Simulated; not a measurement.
# GaNi, RPBE: a self-consistent calculation at fixed positions

Program: an electronic-structure code (development build), plane waves with its own PAW datasets. The cell is a known structure type with other elements put in, then strained and with its atoms displaced. It was generated, and needn't be a real material.

## Input

Lengths are in Å, energies in eV and positions fractional. Keys for the starting density, mixing and convergence are left out.

```yaml
crystal:
  lattice:
    - [2.905932, -0.015224, 0.028408]
    - [-0.015224, 2.855602, 0.081725]
    - [0.028408, 0.081725, 2.956349]
  atoms:
    - { symbol: Ga, position: [0.489509, 0.485925, 0.456694] }
    - { symbol: Ni, position: [0.98016, 0.975921, 0.999432] }
kpoints:
  mp_grid: { grid: [6, 6, 6], shift: [0.0, 0.5, 0.0] }
magnetization:
  spin_polarized: false
scf:
  occupations: { method: fermi_dirac }
  lower_state_search: "off"
hamiltonian:
  pseudopotentials: { kind: paw }
  xc: rpbe
basis:
  ecutwfc: 420
```

## Result

- Free energy: -9633.9080 eV per cell, -4816.9540 eV per atom (its zero depends on the PAW datasets)
- Energy extrapolated to zero smearing: -9633.8884 eV per cell
- Valence electrons: 31
- k-points at the start of the run: 108
- Spin: not polarised

Electrons near each atom are the smooth valence density's integral over a sphere (radii in Å: Ga 1.40, Ni 1.38). The spheres may overlap, only waves up to 11 Å⁻¹ are summed, and the values aren't ionic charges.

| Atom | Electrons |
|---|---|
| Ga 1 | 12.39 |
| Ni 2 | 17.91 |

Long-wave Fourier components of the smooth valence density, as its integral over the cell times exp(-iG·r), in electrons:

| h k l | d, Å | Re | Im |
|---|---|---|---|
| 0 0 1 | 2.952 | 4.89 | -2.40 |
| 1 0 0 | 2.905 | 4.44 | 1.09 |
| 0 1 0 | 2.852 | 4.37 | 1.24 |
| 0 1 1 | 2.112 | 17.6 | 4.23 |
| 1 0 1 | 2.092 | 17.5 | 3.76 |
| 1 0 -1 | 2.051 | 17.5 | -0.15 |
| 1 -1 0 | 2.047 | 17.7 | -0.44 |
| 1 1 0 | 2.024 | 17.0 | 3.95 |
| 0 1 -1 | 1.996 | 17.1 | 0.28 |
| 1 1 1 | 1.713 | 3.20 | -0.01 |
| 1 -1 -1 | 1.704 | 3.24 | 1.49 |
| 1 -1 1 | 1.662 | 3.07 | -1.67 |
| 1 1 -1 | 1.629 | 2.53 | 3.00 |
| 0 0 2 | 1.476 | 12.2 | 2.80 |

This state isn't known to be the ground state.
